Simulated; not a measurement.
# As2Li2O6, a composed functional: a self-consistent calculation at fixed positions

Program: an electronic-structure code (development build), plane waves with its own PAW datasets. The cell matches entry 1529820 of the Crystallography Open Database, at 1.045 times its volume per atom.

## Input

Lengths are in Å, energies in eV and positions fractional. Keys for the starting density, mixing and convergence are left out.

```yaml
crystal:
  lattice:
    - [2.4395313, 1.40846401, 4.80667834]
    - [-2.4395313, 1.40846401, 4.80667834]
    - [0.0, -2.81692801, 4.80667834]
  atoms:
    - { symbol: As, position: [0.3386, 0.3386, 0.3386] }
    - { symbol: As, position: [0.6614, 0.6614, 0.6614] }
    - { symbol: Li, position: [0.139, 0.139, 0.139] }
    - { symbol: Li, position: [0.861, 0.861, 0.861] }
    - { symbol: O, position: [0.2987, 0.5477, 0.9357] }
    - { symbol: O, position: [0.9357, 0.2987, 0.5477] }
    - { symbol: O, position: [0.5477, 0.9357, 0.2987] }
    - { symbol: O, position: [0.7013, 0.4523, 0.0643] }
    - { symbol: O, position: [0.0643, 0.7013, 0.4523] }
    - { symbol: O, position: [0.4523, 0.0643, 0.7013] }
kpoints:
  mp_grid: { grid: [5, 5, 5], shift: [0.5, 0.5, 0.5] }
magnetization:
  spin_polarized: false
scf:
  occupations: { method: gaussian, width: 0.0639 }
  lower_state_search: "off"
hamiltonian:
  pseudopotentials: { kind: paw }
  xc: { exchange: { pbe: 0.2, rpw86: 0.8 }, correlation: pbe }
basis:
  ecutwfc: 420
```

## Result

- Free energy: -13608.1731 eV per cell, -1360.8173 eV per atom (its zero depends on the PAW datasets)
- Energy extrapolated to zero smearing: -13608.1731 eV per cell
- Valence electrons: 72
- k-points at the start of the run: 23
- Spin: not polarised

Electrons near each atom are the smooth valence density's integral over a sphere (radii in Å: As 1.40, Li 1.40, O 0.95). The spheres may overlap, only waves up to 11 Å⁻¹ are summed, and the values aren't ionic charges.

| Atom | Electrons |
|---|---|
| As 1 | 15.94 |
| As 2 | 15.94 |
| Li 3 | 3.06 |
| Li 4 | 3.06 |
| O 5 | 5.78 |
| O 6 | 5.78 |
| O 7 | 5.78 |
| O 8 | 5.78 |
| O 9 | 5.78 |
| O 10 | 5.78 |

Long-wave Fourier components of the smooth valence density, as the integral over the cell of the density times exp(-iG·r), in electrons:

| h k l | d, Å | Re | Im |
|---|---|---|---|
| 1 1 1 | 4.807 | 26.8 | 0.00 |
| 0 0 1 | 4.055 | -12.8 | 0.00 |
| 0 1 0 | 4.055 | -12.8 | 0.00 |
| 1 0 0 | 4.055 | -12.8 | 0.00 |
| 0 1 1 | 3.646 | -13.5 | 0.00 |
| 1 0 1 | 3.646 | -13.5 | 0.00 |
| 1 1 0 | 3.646 | -13.5 | 0.00 |
| 1 1 2 | 2.743 | -12.9 | 0.00 |
| 1 2 1 | 2.743 | -12.9 | 0.00 |
| 2 1 1 | 2.743 | -12.9 | 0.00 |
| 0 1 -1 | 2.439 | 9.51 | 0.00 |
| 1 0 -1 | 2.439 | 9.51 | 0.00 |
| 1 -1 0 | 2.439 | 9.51 | 0.00 |
| 2 2 2 | 2.403 | -2.51 | 0.00 |

This state isn't known to be the ground state.
